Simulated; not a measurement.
# As10Sn6, PBE: a self-consistent calculation at fixed positions

Program: an electronic-structure code (development build), plane waves with its own PAW datasets. The cell is a known structure type with other elements put in, then strained and with its atoms displaced. It was generated, and needn't be a real material.

## Input

Lengths are in Å, energies in eV and positions fractional. Keys for the starting density, mixing and convergence are left out.

```yaml
crystal:
  lattice:
    - [8.479833, 0.039706, 0.017366]
    - [-4.20553, 7.356362, 0.036112]
    - [0.012051, 0.035895, 5.935698]
  atoms:
    - { symbol: As, position: [0.338854, 0.678107, 0.985912] }
    - { symbol: As, position: [0.657401, 0.327148, 0.515751] }
    - { symbol: As, position: [0.666655, 0.327797, 0.995163] }
    - { symbol: As, position: [0.337494, 0.668252, 0.505986] }
    - { symbol: Sn, position: [0.590868, 0.00129, 0.253367] }
    - { symbol: Sn, position: [0.591429, 0.590699, 0.738874] }
    - { symbol: Sn, position: [0.004689, 0.612525, 0.248432] }
    - { symbol: Sn, position: [0.396697, 0.99511, 0.74942] }
    - { symbol: Sn, position: [0.402286, 0.400529, 0.254197] }
    - { symbol: Sn, position: [0.01024, 0.40414, 0.748384] }
    - { symbol: As, position: [0.235247, 0.003047, 0.255828] }
    - { symbol: As, position: [0.229434, 0.222501, 0.757225] }
    - { symbol: As, position: [0.990654, 0.229498, 0.262755] }
    - { symbol: As, position: [0.780007, 0.011588, 0.751821] }
    - { symbol: As, position: [0.76637, 0.776479, 0.2446] }
    - { symbol: As, position: [0.992455, 0.765995, 0.745376] }
kpoints:
  mp_grid: { grid: [3, 3, 3], shift: [0.0, 0.0, 0.0] }
magnetization:
  spin_polarized: false
scf:
  occupations: { method: fermi_dirac }
  lower_state_search: "off"
hamiltonian:
  pseudopotentials: { kind: paw }
  xc: pbe
basis:
  ecutwfc: 420
```

## Result

- Free energy: -84699.7825 eV per cell, -5293.7364 eV per atom (its zero depends on the PAW datasets)
- Energy extrapolated to zero smearing: -84699.5374 eV per cell
- Valence electrons: 234
- k-points at the start of the run: 14
- Spin: not polarised

Electrons near each atom are the smooth valence density's integral over a sphere (radii in Å: As 1.40, Sn 1.40). The spheres may overlap, only waves up to 11 Å⁻¹ are summed, and the values aren't ionic charges.

| Atom | Electrons |
|---|---|
| As 1 | 13.89 |
| As 2 | 13.87 |
| As 3 | 13.85 |
| As 4 | 13.90 |
| Sn 5 | 12.14 |
| Sn 6 | 12.14 |
| Sn 7 | 12.11 |
| Sn 8 | 12.16 |
| Sn 9 | 12.12 |
| Sn 10 | 12.13 |
| As 11 | 13.72 |
| As 12 | 13.70 |
| As 13 | 13.66 |
| As 14 | 13.66 |
| As 15 | 13.67 |
| As 16 | 13.68 |

Long-wave Fourier components of the smooth valence density, as its integral over the cell times exp(-iG·r), in electrons:

| h k l | d, Å | Re | Im |
|---|---|---|---|
| 1 0 0 | 7.381 | -10.6 | -1.06 |
| 0 1 0 | 7.376 | -5.75 | -0.42 |
| 1 -1 0 | 7.322 | -9.59 | -0.54 |
| 0 0 1 | 5.935 | -2.15 | 3.42 |
| 0 1 1 | 4.652 | 2.04 | -2.10 |
| 1 0 1 | 4.647 | 1.22 | 0.65 |
| 1 -1 -1 | 4.617 | -0.98 | 0.01 |
| 1 -1 1 | 4.605 | -1.27 | -0.70 |
| 1 0 -1 | 4.604 | -0.52 | 0.45 |
| 0 1 -1 | 4.597 | -0.18 | 3.43 |
| 1 1 0 | 4.271 | 6.21 | 0.46 |
| 2 -1 0 | 4.240 | 3.20 | 2.40 |
| 1 -2 0 | 4.237 | 2.59 | 0.29 |
| 2 0 0 | 3.691 | -8.79 | 2.97 |

This state isn't known to be the ground state.
